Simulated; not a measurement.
# Eu2Pt2Si2, LDA +U: a self-consistent calculation at fixed positions

Program: an electronic-structure code (development build), plane waves with its own PAW datasets. The cell is a known structure type with other elements put in, at an estimated volume. It was generated, and needn't be a real material.

## Input

Lengths are in Å, energies in eV and positions fractional. Keys for the starting density, mixing and convergence are left out.

```yaml
crystal:
  lattice:
    - [4.49437973, 0.0, 0.0]
    - [-2.24718936, 3.89224723, 0.0]
    - [0.0, 0.0, 7.25908427]
  atoms:
    - { symbol: Eu, position: [0.0, 0.0, 0.5] }
    - { symbol: Pt, position: [0.6667, 0.3333, 0.2158] }
    - { symbol: Pt, position: [0.6666, 0.3333, 0.7842] }
    - { symbol: Eu, position: [0.0, 0.0, 0.0] }
    - { symbol: Si, position: [0.3333, 0.6667, 0.297] }
    - { symbol: Si, position: [0.3334, 0.6667, 0.703] }
kpoints:
  mp_grid: { grid: [5, 5, 3], shift: [0.0, 0.0, 0.0] }
magnetization:
  spin_polarized: false
scf:
  occupations: { method: gaussian, width: 0.0738 }
hamiltonian:
  pseudopotentials: { kind: paw }
  xc: lda
  hubbard:
    projectors: all-electron-ortho-atomic
    sites: [{ species: Eu, l: f, u_eff: 4.96 }]
basis:
  ecutwfc: 420
```

## Result

- Free energy: -42826.9684 eV per cell, -7137.8281 eV per atom (its zero depends on the PAW datasets)
- Energy extrapolated to zero smearing: -42826.9621 eV per cell
- Valence electrons: 78
- k-points at the start of the run: 38 (the crystal's symmetry wasn't imposed)
- Spin: not polarised

Electrons near each atom are the smooth valence density's integral over a sphere (radii in Å: Eu 1.40, Pt 1.40, Si 1.40). The spheres may overlap, only waves up to 11 Å⁻¹ are summed, and the values aren't ionic charges.

| Atom | Electrons |
|---|---|
| Eu 1 | 14.70 |
| Pt 2 | 16.96 |
| Pt 3 | 16.96 |
| Eu 4 | 14.67 |
| Si 5 | 3.25 |
| Si 6 | 3.25 |

Eigenvalues of the Hubbard occupation matrices (for one spin):

- Eu 1 4f: 0.02 0.03 0.03 0.04 1.00 1.00 1.00
- Eu 4 4f: 0.01 0.02 0.03 0.05 1.00 1.00 1.00

Long-wave Fourier components of the smooth valence density, as the integral over the cell of the density times exp(-iG·r), in electrons:

| h k l | d, Å | Re | Im |
|---|---|---|---|
| 0 0 1 | 7.259 | 5.11 | 0.00 |
| 1 0 0 | 3.892 | 8.15 | 19.7 |
| 0 1 0 | 3.892 | 8.16 | -19.8 |
| 1 -1 0 | 3.892 | 8.15 | -19.7 |
| 0 0 2 | 3.630 | -3.55 | 0.00 |
| 1 0 1 | 3.430 | -2.13 | 5.24 |
| 1 0 -1 | 3.430 | -2.13 | 5.27 |
| 0 1 1 | 3.430 | -2.12 | -5.27 |
| 0 1 -1 | 3.430 | -2.13 | -5.26 |
| 1 -1 1 | 3.430 | -2.13 | -5.24 |
| 1 -1 -1 | 3.430 | -2.13 | -5.27 |
| 1 0 2 | 2.655 | 26.1 | -14.0 |
| 1 0 -2 | 2.655 | 26.1 | -14.0 |
| 0 1 2 | 2.655 | 26.1 | 14.0 |

This state isn't known to be the ground state. Spin polarisation was switched off, and a magnetic state may lie much lower.
